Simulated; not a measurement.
# Sc4Cd12, PBE: a self-consistent calculation at fixed positions

Program: an electronic-structure code (development build), plane waves with its own PAW datasets. The cell is strained, with displaced atoms. It was generated, and needn't be a real material.

## Input

Lengths are in Å, energies in eV and positions fractional. Keys for the starting density, mixing and convergence are left out.

```yaml
crystal:
  lattice:
    - [3.13579, 5.459148, 0.068621]
    - [-3.11811, 5.509689, 4.719181]
    - [3.322321, -5.506094, 4.848302]
  atoms:
    - { symbol: Sc, position: [0.323362, 0.798315, 0.470065] }
    - { symbol: Sc, position: [0.388875, 0.295669, 0.962955] }
    - { symbol: Sc, position: [0.651668, 0.693859, 0.02458] }
    - { symbol: Sc, position: [0.704539, 0.199037, 0.54672] }
    - { symbol: Cd, position: [0.793271, 0.095658, 0.265767] }
    - { symbol: Cd, position: [0.918939, 0.536504, 0.777494] }
    - { symbol: Cd, position: [0.229397, 0.712084, 0.047387] }
    - { symbol: Cd, position: [0.162824, 0.193107, 0.534605] }
    - { symbol: Cd, position: [0.340634, 0.059055, 0.214235] }
    - { symbol: Cd, position: [0.356834, 0.545593, 0.710781] }
    - { symbol: Cd, position: [0.184265, 0.455687, 0.272885] }
    - { symbol: Cd, position: [0.122932, 0.978277, 0.763986] }
    - { symbol: Cd, position: [0.867177, 0.77432, 0.503306] }
    - { symbol: Cd, position: [0.855435, 0.255691, 0.984673] }
    - { symbol: Cd, position: [0.660153, 0.471302, 0.303923] }
    - { symbol: Cd, position: [0.64398, 0.934375, 0.799553] }
kpoints:
  mp_grid: { grid: [4, 3, 3], shift: [0.5, 0.0, 0.0] }
magnetization:
  spin_polarized: false
scf:
  occupations: { method: fermi_dirac }
  lower_state_search: "off"
hamiltonian:
  pseudopotentials: { kind: paw }
  xc: pbe
basis:
  ecutwfc: 420
```

## Result

- Free energy: -107596.8812 eV per cell, -6724.8051 eV per atom (its zero depends on the PAW datasets)
- Energy extrapolated to zero smearing: -107596.7326 eV per cell
- Valence electrons: 284
- k-points at the start of the run: 18
- Spin: not polarised

Electrons near each atom are the smooth valence density's integral over a sphere (radii in Å: Sc 1.40, Cd 1.40). The spheres may overlap, only waves up to 11 Å⁻¹ are summed, and the values aren't ionic charges.

| Atom | Electrons |
|---|---|
| Sc 1 | 9.51 |
| Sc 2 | 9.57 |
| Sc 3 | 9.53 |
| Sc 4 | 9.69 |
| Cd 5 | 19.03 |
| Cd 6 | 18.88 |
| Cd 7 | 18.89 |
| Cd 8 | 18.89 |
| Cd 9 | 18.84 |
| Cd 10 | 18.87 |
| Cd 11 | 18.82 |
| Cd 12 | 18.94 |
| Cd 13 | 18.84 |
| Cd 14 | 18.86 |
| Cd 15 | 18.90 |
| Cd 16 | 18.86 |

Long-wave Fourier components of the smooth valence density, as its integral over the cell times exp(-iG·r), in electrons:

| h k l | d, Å | Re | Im |
|---|---|---|---|
| 0 0 1 | 7.368 | -0.81 | 2.52 |
| 0 1 0 | 7.109 | 0.14 | -5.92 |
| 0 1 -1 | 5.533 | 18.1 | -4.46 |
| 1 1 -1 | 5.483 | 12.1 | 2.06 |
| 1 0 0 | 5.460 | 14.2 | -6.12 |
| 1 1 0 | 5.311 | 9.21 | -0.76 |
| 1 0 -1 | 5.205 | -9.97 | -14.3 |
| 0 1 1 | 4.781 | -29.3 | 5.01 |
| 1 0 1 | 3.862 | -9.74 | 13.5 |
| 1 1 -2 | 3.837 | 10.8 | -1.82 |
| 1 2 -1 | 3.802 | -2.07 | 4.59 |
| 1 -1 0 | 3.747 | -5.50 | 11.5 |
| 0 0 2 | 3.684 | -26.8 | 6.81 |
| 1 1 1 | 3.664 | 11.5 | -12.6 |

This state isn't known to be the ground state.
